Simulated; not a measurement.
# Ti2B2O6, PBE +U: a self-consistent calculation at fixed positions

Program: an electronic-structure code (development build), plane waves with its own PAW datasets. The cell is a known structure type with other elements put in, at an estimated volume. It was generated, and needn't be a real material.

## Input

Lengths are in Å, energies in eV and positions fractional. Keys for the starting density, mixing and convergence are left out.

```yaml
crystal:
  lattice:
    - [2.42364539, 4.1978726, 0.0]
    - [-2.42364539, 4.1978726, 0.0]
    - [0.0, -2.79858207, 5.31129373]
  atoms:
    - { symbol: Ti, position: [0.0, 0.0, 0.0] }
    - { symbol: Ti, position: [0.5, 0.5, 0.5] }
    - { symbol: B, position: [0.25, 0.25, 0.75] }
    - { symbol: B, position: [0.75, 0.75, 0.25] }
    - { symbol: O, position: [0.5244, 0.9756, 0.75] }
    - { symbol: O, position: [0.25, 0.5244, 0.75] }
    - { symbol: O, position: [0.9756, 0.25, 0.75] }
    - { symbol: O, position: [0.4756, 0.0244, 0.25] }
    - { symbol: O, position: [0.75, 0.4756, 0.25] }
    - { symbol: O, position: [0.0244, 0.75, 0.25] }
kpoints:
  mp_grid: { grid: [5, 5, 4], shift: [0.0, 0.0, 0.0] }
magnetization:
  spin_polarized: true
scf:
  occupations: { method: cold, width: 0.0611 }
hamiltonian:
  pseudopotentials: { kind: paw }
  xc: pbe
  hubbard:
    projectors: all-electron-ortho-atomic
    sites:
      - { species: Ti, l: d, u_eff: 3.48 }
      - { species: O, l: p, u_eff: 0.0 }
    v: [{ species: [Ti, O], l: [d, p], v: 0.43, r_cut: 2.661 }]
basis:
  ecutwfc: 420
```

## Result

- Free energy: -8722.3569 eV per cell, -872.2357 eV per atom (its zero depends on the PAW datasets)
- Energy extrapolated to zero smearing: -8722.3569 eV per cell
- Valence electrons: 66
- k-points at the start of the run: 51 (the crystal's symmetry wasn't imposed)
- Spin: collinear
- Total spin moment of the cell: about 2.0 μB

Electrons near each atom are the smooth valence density's integral over a sphere (radii in Å: Ti 1.40, B 1.15, O 0.95). The spheres may overlap, only waves up to 11 Å⁻¹ are summed, and the values aren't ionic charges. The spin moments are the program's own, from other spheres that don't overlap.

| Atom | Electrons | Spin moment, μB |
|---|---|---|
| Ti 1 | 10.55 | 0.81 |
| Ti 2 | 10.55 | 0.81 |
| B 3 | 5.96 | 0.00 |
| B 4 | 5.96 | 0.00 |
| O 5 | 5.91 | -0.01 |
| O 6 | 5.91 | -0.01 |
| O 7 | 5.91 | -0.01 |
| O 8 | 5.91 | -0.01 |
| O 9 | 5.91 | -0.01 |
| O 10 | 5.91 | -0.01 |

Long-wave Fourier components of the smooth valence density, as its integral over the cell times exp(-iG·r), in electrons:

| h k l | d, Å | Re | Im |
|---|---|---|---|
| 0 1 0 | 4.059 | -0.04 | 0.00 |
| 1 0 0 | 4.059 | 0.04 | 0.00 |
| 0 1 -1 | 3.714 | 6.29 | 0.00 |
| 1 0 -1 | 3.714 | 6.29 | 0.00 |
| 1 1 0 | 3.714 | 6.22 | 0.00 |
| 0 1 1 | 2.890 | 22.2 | 0.00 |
| 1 0 1 | 2.890 | 22.2 | 0.00 |
| 1 1 -2 | 2.890 | 22.2 | 0.00 |
| 0 0 2 | 2.656 | -13.9 | 0.00 |
| 0 1 -2 | 2.538 | 0.19 | 0.00 |
| 1 0 -2 | 2.538 | -0.19 | 0.00 |
| 1 -1 0 | 2.424 | 3.82 | 0.00 |
| 1 2 -1 | 2.424 | 3.74 | 0.00 |
| 2 1 -1 | 2.424 | 3.74 | 0.00 |

This state isn't known to be the ground state.
